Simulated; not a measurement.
# FeAsCu2S4, a composed functional: a self-consistent calculation at fixed positions

Program: an electronic-structure code (development build), plane waves with its own PAW datasets. The cell is a known structure type with other elements put in, then strained and with its atoms displaced. It was generated, and needn't be a real material.

## Input

Lengths are in Å, energies in eV and positions fractional. Keys for the starting density, mixing and convergence are left out.

```yaml
crystal:
  lattice:
    - [-0.020655, 5.595117, 0.001408]
    - [5.248698, -0.020655, -0.074689]
    - [2.687377, 2.785848, -5.423093]
  atoms:
    - { symbol: Fe, position: [0.996497, 0.010867, 0.001348] }
    - { symbol: As, position: [0.487404, 0.486487, 0.008943] }
    - { symbol: Cu, position: [0.241912, 0.745716, 0.503409] }
    - { symbol: Cu, position: [0.752814, 0.254509, 0.516249] }
    - { symbol: S, position: [0.374095, 0.364181, 0.724212] }
    - { symbol: S, position: [0.606698, 0.111283, 0.287699] }
    - { symbol: S, position: [0.906448, 0.889106, 0.737103] }
    - { symbol: S, position: [0.111252, 0.638021, 0.219095] }
kpoints:
  mp_grid: { grid: [4, 4, 4], shift: [0.0, 0.5, 0.5] }
magnetization:
  spin_polarized: false
scf:
  occupations: { method: fermi_dirac }
  lower_state_search: "off"
hamiltonian:
  pseudopotentials: { kind: paw }
  xc: { exchange: r2scan, correlation: pbesol }
basis:
  ecutwfc: 500
```

## Result

- Free energy: -26266.5436 eV per cell, -3283.3180 eV per atom (its zero depends on the PAW datasets)
- Energy extrapolated to zero smearing: -26266.4635 eV per cell
- Valence electrons: 93
- k-points at the start of the run: 32
- Spin: not polarised

Electrons near each atom are the smooth valence density's integral over a sphere (radii in Å: Fe 1.40, As 1.40, Cu 1.40, S 1.32). The spheres may overlap, only waves up to 11 Å⁻¹ are summed, and the values aren't ionic charges.

| Atom | Electrons |
|---|---|
| Fe 1 | 15.66 |
| As 2 | 13.86 |
| Cu 3 | 18.69 |
| Cu 4 | 18.75 |
| S 5 | 5.45 |
| S 6 | 5.39 |
| S 7 | 5.40 |
| S 8 | 5.48 |

Long-wave Fourier components of the smooth valence density, as its integral over the cell times exp(-iG·r), in electrons:

| h k l | d, Å | Re | Im |
|---|---|---|---|
| 0 0 1 | 5.385 | -8.82 | 1.48 |
| 1 0 0 | 4.966 | 3.05 | -1.49 |
| 1 0 1 | 4.964 | 1.09 | -0.23 |
| 0 1 1 | 4.770 | 3.48 | 0.12 |
| 0 1 0 | 4.666 | 1.48 | -1.91 |
| 1 -1 0 | 3.842 | -7.90 | -0.89 |
| 1 1 1 | 3.813 | -7.65 | 2.47 |
| 1 -1 -1 | 3.159 | 51.0 | -7.25 |
| 1 1 2 | 3.142 | 52.2 | -14.1 |
| 1 -1 1 | 3.098 | 50.5 | 9.77 |
| 1 1 0 | 3.083 | 51.0 | 12.3 |
| 1 0 -1 | 3.022 | 2.38 | -1.94 |
| 1 0 2 | 3.021 | 2.70 | -1.00 |
| 0 1 2 | 3.002 | -1.08 | 1.39 |

This state isn't known to be the ground state.
